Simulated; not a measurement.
# Ru4Sb4, a composed functional: a self-consistent calculation at fixed positions

Program: an electronic-structure code (development build), plane waves with its own PAW datasets. The cell is strained, with displaced atoms. It was generated, and needn't be a real material.

## Input

Lengths are in Å, energies in eV and positions fractional. Keys for the starting density, mixing and convergence are left out.

```yaml
crystal:
  lattice:
    - [6.077901, -0.025739, 0.101919]
    - [-0.015986, 3.798419, 0.058742]
    - [0.112501, 0.104395, 6.901146]
  atoms:
    - { symbol: Ru, position: [0.028822, 0.216737, 0.203699] }
    - { symbol: Ru, position: [0.47901, 0.731713, 0.726547] }
    - { symbol: Ru, position: [0.518114, 0.278526, 0.301789] }
    - { symbol: Ru, position: [0.021392, 0.7778, 0.799096] }
    - { symbol: Sb, position: [0.228097, 0.308632, 0.620509] }
    - { symbol: Sb, position: [0.27715, 0.686465, 0.098726] }
    - { symbol: Sb, position: [0.697398, 0.294368, 0.903324] }
    - { symbol: Sb, position: [0.78728, 0.737054, 0.441908] }
kpoints:
  mp_grid: { grid: [3, 5, 3], shift: [0.5, 0.0, 0.5] }
magnetization:
  spin_polarized: false
scf:
  occupations: { method: fermi_dirac }
  lower_state_search: "off"
hamiltonian:
  pseudopotentials: { kind: paw }
  xc:
    exchange: { pbe: { weight: 1.0, kappa: 0.779, mu: 0.2378 } }
    correlation: lyp
basis:
  ecutwfc: 420
```

## Result

- Free energy: -49533.4875 eV per cell, -6191.6859 eV per atom (its zero depends on the PAW datasets)
- Energy extrapolated to zero smearing: -49533.3800 eV per cell
- Valence electrons: 124
- k-points at the start of the run: 23
- Spin: not polarised

Electrons near each atom are the smooth valence density's integral over a sphere (radii in Å: Ru 1.40, Sb 1.40). The spheres may overlap, only waves up to 11 Å⁻¹ are summed, and the values aren't ionic charges.

| Atom | Electrons |
|---|---|
| Ru 1 | 15.18 |
| Ru 2 | 15.52 |
| Ru 3 | 15.14 |
| Ru 4 | 15.29 |
| Sb 5 | 13.47 |
| Sb 6 | 13.45 |
| Sb 7 | 13.26 |
| Sb 8 | 13.22 |

Long-wave Fourier components of the smooth valence density, as its integral over the cell times exp(-iG·r), in electrons:

| h k l | d, Å | Re | Im |
|---|---|---|---|
| 0 0 1 | 6.896 | 1.45 | 4.75 |
| 1 0 0 | 6.075 | -1.74 | -5.43 |
| 1 0 1 | 4.636 | 6.53 | -5.25 |
| 1 0 -1 | 4.485 | 3.47 | -2.49 |
| 0 1 0 | 3.797 | -10.6 | 0.48 |
| 0 0 2 | 3.448 | -22.5 | 0.34 |
| 0 1 1 | 3.370 | -20.4 | -2.08 |
| 0 1 -1 | 3.284 | 19.9 | 0.37 |
| 1 -1 0 | 3.233 | 6.48 | 0.59 |
| 1 1 0 | 3.207 | 9.09 | 5.53 |
| 1 0 2 | 3.042 | -31.0 | 5.10 |
| 2 0 0 | 3.038 | 5.63 | -6.76 |
| 1 1 1 | 2.957 | 28.1 | -2.73 |
| 1 0 -2 | 2.957 | 32.7 | 12.7 |

This state isn't known to be the ground state.
